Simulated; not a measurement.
# PtPd2LuB, a composed functional: a self-consistent calculation at fixed positions

Program: an electronic-structure code (development build), plane waves with its own PAW datasets. The cell is a crystal's, with a point defect. It was generated, and needn't be a real material.

## Input

Lengths are in Å, energies in eV and positions fractional. Keys for the starting density, mixing and convergence are left out.

```yaml
crystal:
  lattice:
    - [4.300208, -0.055319, 0.038885]
    - [-0.055319, 4.151157, 0.013927]
    - [0.038885, 0.013927, 4.126221]
  atoms:
    - { symbol: Pt, position: [0.004328, 0.502423, 0.500335] }
    - { symbol: Pd, position: [0.495738, 0.992666, 0.501669] }
    - { symbol: Pd, position: [0.495484, 0.49698, 0.998883] }
    - { symbol: Lu, position: [0.990854, 0.999508, 0.984296] }
    - { symbol: B, position: [0.486834, 0.496634, 0.510313] }
kpoints:
  mp_grid: { grid: [4, 4, 4], shift: [0.5, 0.0, 0.5] }
magnetization:
  spin_polarized: false
scf:
  occupations: { method: gaussian, width: 0.089 }
  lower_state_search: "off"
hamiltonian:
  pseudopotentials: { kind: paw }
  xc: { exchange: rpbe, correlation: pbe }
basis:
  ecutwfc: 420
```

## Result

- Free energy: -41402.6687 eV per cell, -8280.5337 eV per atom (its zero depends on the PAW datasets)
- Energy extrapolated to zero smearing: -41402.6630 eV per cell
- Valence electrons: 82
- k-points at the start of the run: 32
- Spin: not polarised

Electrons near each atom are the smooth valence density's integral over a sphere (radii in Å: Pt 1.40, Pd 1.40, Lu 1.40, B 1.15). The spheres may overlap, only waves up to 11 Å⁻¹ are summed, and the values aren't ionic charges.

| Atom | Electrons |
|---|---|
| Pt 1 | 17.23 |
| Pd 2 | 17.64 |
| Pd 3 | 17.66 |
| Lu 4 | 22.90 |
| B 5 | 3.44 |

Long-wave Fourier components of the smooth valence density, as its integral over the cell times exp(-iG·r), in electrons:

| h k l | d, Å | Re | Im |
|---|---|---|---|
| 1 0 0 | 4.298 | 3.35 | -0.18 |
| 0 1 0 | 4.150 | 4.35 | 0.61 |
| 0 0 1 | 4.126 | 4.27 | 2.39 |
| 1 -1 0 | 3.026 | 7.62 | 1.50 |
| 1 0 1 | 3.005 | 7.43 | 2.80 |
| 1 0 -1 | 2.949 | 7.55 | -0.04 |
| 1 1 0 | 2.947 | 7.57 | 1.34 |
| 0 1 1 | 2.936 | 5.85 | 0.77 |
| 0 1 -1 | 2.916 | 5.84 | -2.42 |
| 1 -1 1 | 2.449 | 41.7 | 2.02 |
| 1 -1 -1 | 2.431 | 41.6 | -0.95 |
| 1 1 1 | 2.419 | 41.2 | 3.03 |
| 1 1 -1 | 2.378 | 40.6 | 0.09 |
| 2 0 0 | 2.149 | 37.5 | 2.16 |

This state isn't known to be the ground state.
